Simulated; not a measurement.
# BaGd2VO5, a composed functional: a self-consistent calculation at fixed positions

Program: an electronic-structure code (development build), plane waves with its own PAW datasets. The cell is a known structure type with other elements put in, at an estimated volume. It was generated, and needn't be a real material.

## Input

Lengths are in Å, energies in eV and positions fractional. Keys for the starting density, mixing and convergence are left out.

```yaml
crystal:
  lattice:
    - [0.0, 5.81229849, 0.0]
    - [3.81027092, 0.0, 0.0]
    - [1.90513497, 2.90614875, -5.70971847]
  atoms:
    - { symbol: Ba, position: [0.0, 0.0, 0.0] }
    - { symbol: Gd, position: [0.7031, 0.2031, 0.5938] }
    - { symbol: Gd, position: [0.2969, 0.7969, 0.4062] }
    - { symbol: V, position: [0.5, 0.5, 0.0] }
    - { symbol: O, position: [0.108, 0.352, 0.296] }
    - { symbol: O, position: [0.596, 0.352, 0.296] }
    - { symbol: O, position: [0.892, 0.648, 0.704] }
    - { symbol: O, position: [0.404, 0.648, 0.704] }
    - { symbol: O, position: [0.5, 0.0, 0.0] }
kpoints:
  mp_grid: { grid: [4, 5, 3], shift: [0.0, 0.5, 0.5] }
magnetization:
  spin_polarized: false
scf:
  occupations: { method: fermi_dirac }
  lower_state_search: standard
hamiltonian:
  pseudopotentials: { kind: paw }
  xc: { exchange: r2scan, correlation: pbe }
basis:
  ecutwfc: 500
```

## Result

- Free energy: -30412.6491 eV per cell, -3379.1832 eV per atom (its zero depends on the PAW datasets)
- Energy extrapolated to zero smearing: -30412.4842 eV per cell
- Valence electrons: 89
- k-points at the start of the run: 31
- Spin: not polarised

Electrons near each atom are the smooth valence density's integral over a sphere (radii in Å: Ba 1.40, Gd 1.40, V 1.40, O 0.95). The spheres may overlap, only waves up to 11 Å⁻¹ are summed, and the values aren't ionic charges.

| Atom | Electrons |
|---|---|
| Ba 1 | 7.37 |
| Gd 2 | 16.01 |
| Gd 3 | 16.01 |
| V 4 | 12.69 |
| O 5 | 5.72 |
| O 6 | 5.71 |
| O 7 | 5.72 |
| O 8 | 5.71 |
| O 9 | 5.87 |

Long-wave Fourier components of the smooth valence density, as its integral over the cell times exp(-iG·r), in electrons:

| h k l | d, Å | Re | Im |
|---|---|---|---|
| 0 0 1 | 5.710 | -7.61 | 0.00 |
| 1 0 0 | 5.180 | -18.7 | 0.00 |
| 1 0 1 | 5.180 | -18.7 | 0.00 |
| 0 1 0 | 3.614 | -4.79 | 0.00 |
| 0 1 1 | 3.614 | -4.79 | 0.00 |
| 1 1 1 | 3.187 | -13.9 | 0.00 |
| 1 -1 0 | 3.187 | -13.9 | 0.00 |
| 1 0 2 | 3.184 | 8.39 | 0.00 |
| 1 0 -1 | 3.184 | 8.40 | 0.00 |
| 2 0 1 | 2.906 | 18.4 | 0.00 |
| 0 0 2 | 2.855 | 8.30 | 0.00 |
| 1 1 0 | 2.783 | 22.7 | 0.00 |
| 1 1 2 | 2.783 | 22.7 | 0.00 |
| 1 -1 1 | 2.783 | 22.7 | 0.00 |

This state isn't known to be the ground state.
